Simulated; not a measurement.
# Co4Ho2, a composed functional: a self-consistent calculation at fixed positions

Program: an electronic-structure code (development build), plane waves with its own PAW datasets. The cell is a known structure type with other elements put in, at an estimated volume. It was generated, and needn't be a real material.

## Input

Lengths are in Å, energies in eV and positions fractional. Keys for the starting density, mixing and convergence are left out.

```yaml
crystal:
  lattice:
    - [0.0, 3.641845, 3.641845]
    - [3.641845, 0.0, 3.641845]
    - [3.641845, 3.641845, 0.0]
  atoms:
    - { symbol: Co, position: [0.625, 0.625, 0.625] }
    - { symbol: Co, position: [0.125, 0.625, 0.625] }
    - { symbol: Co, position: [0.625, 0.625, 0.125] }
    - { symbol: Co, position: [0.625, 0.125, 0.625] }
    - { symbol: Ho, position: [0.0, 0.0, 0.0] }
    - { symbol: Ho, position: [0.25, 0.25, 0.25] }
kpoints:
  mp_grid: { grid: [4, 4, 4], shift: [0.0, 0.0, 0.0] }
magnetization:
  spin_polarized: false
scf:
  occupations: { method: fermi_dirac }
  lower_state_search: standard
hamiltonian:
  pseudopotentials: { kind: paw }
  xc: { exchange: r2scan, correlation: pbe }
basis:
  ecutwfc: 500
```

## Result

- Free energy: -43174.3933 eV per cell, -7195.7322 eV per atom (its zero depends on the PAW datasets)
- Energy extrapolated to zero smearing: -43173.9089 eV per cell
- Valence electrons: 110
- k-points at the start of the run: 36 (the crystal's symmetry wasn't imposed)
- Spin: not polarised

Electrons near each atom are the smooth valence density's integral over a sphere (radii in Å: Co 1.39, Ho 1.40). The spheres may overlap, only waves up to 11 Å⁻¹ are summed, and the values aren't ionic charges.

| Atom | Electrons |
|---|---|
| Co 1 | 16.69 |
| Co 2 | 16.69 |
| Co 3 | 16.69 |
| Co 4 | 16.69 |
| Ho 5 | 19.05 |
| Ho 6 | 19.05 |

Long-wave Fourier components of the smooth valence density, as its integral over the cell times exp(-iG·r), in electrons:

| h k l | d, Å | Re | Im |
|---|---|---|---|
| 0 0 1 | 4.205 | -4.17 | 4.17 |
| 0 1 0 | 4.205 | -4.17 | 4.17 |
| 1 0 0 | 4.205 | -4.17 | 4.17 |
| 1 1 1 | 4.205 | -4.17 | -4.17 |
| 1 2 1 | 2.575 | 24.0 | 0.00 |
| 2 1 1 | 2.575 | 24.0 | 0.00 |
| 0 1 -1 | 2.575 | 24.0 | 0.00 |
| 1 0 -1 | 2.575 | 24.0 | 0.00 |
| 1 1 2 | 2.575 | 24.0 | 0.00 |
| 1 -1 0 | 2.575 | 24.0 | 0.00 |
| 0 1 2 | 2.196 | 25.0 | 25.0 |
| 0 2 1 | 2.196 | 25.0 | 25.0 |
| 1 0 2 | 2.196 | 25.0 | 25.0 |
| 1 1 -1 | 2.196 | 25.0 | -25.0 |

This state isn't known to be the ground state.
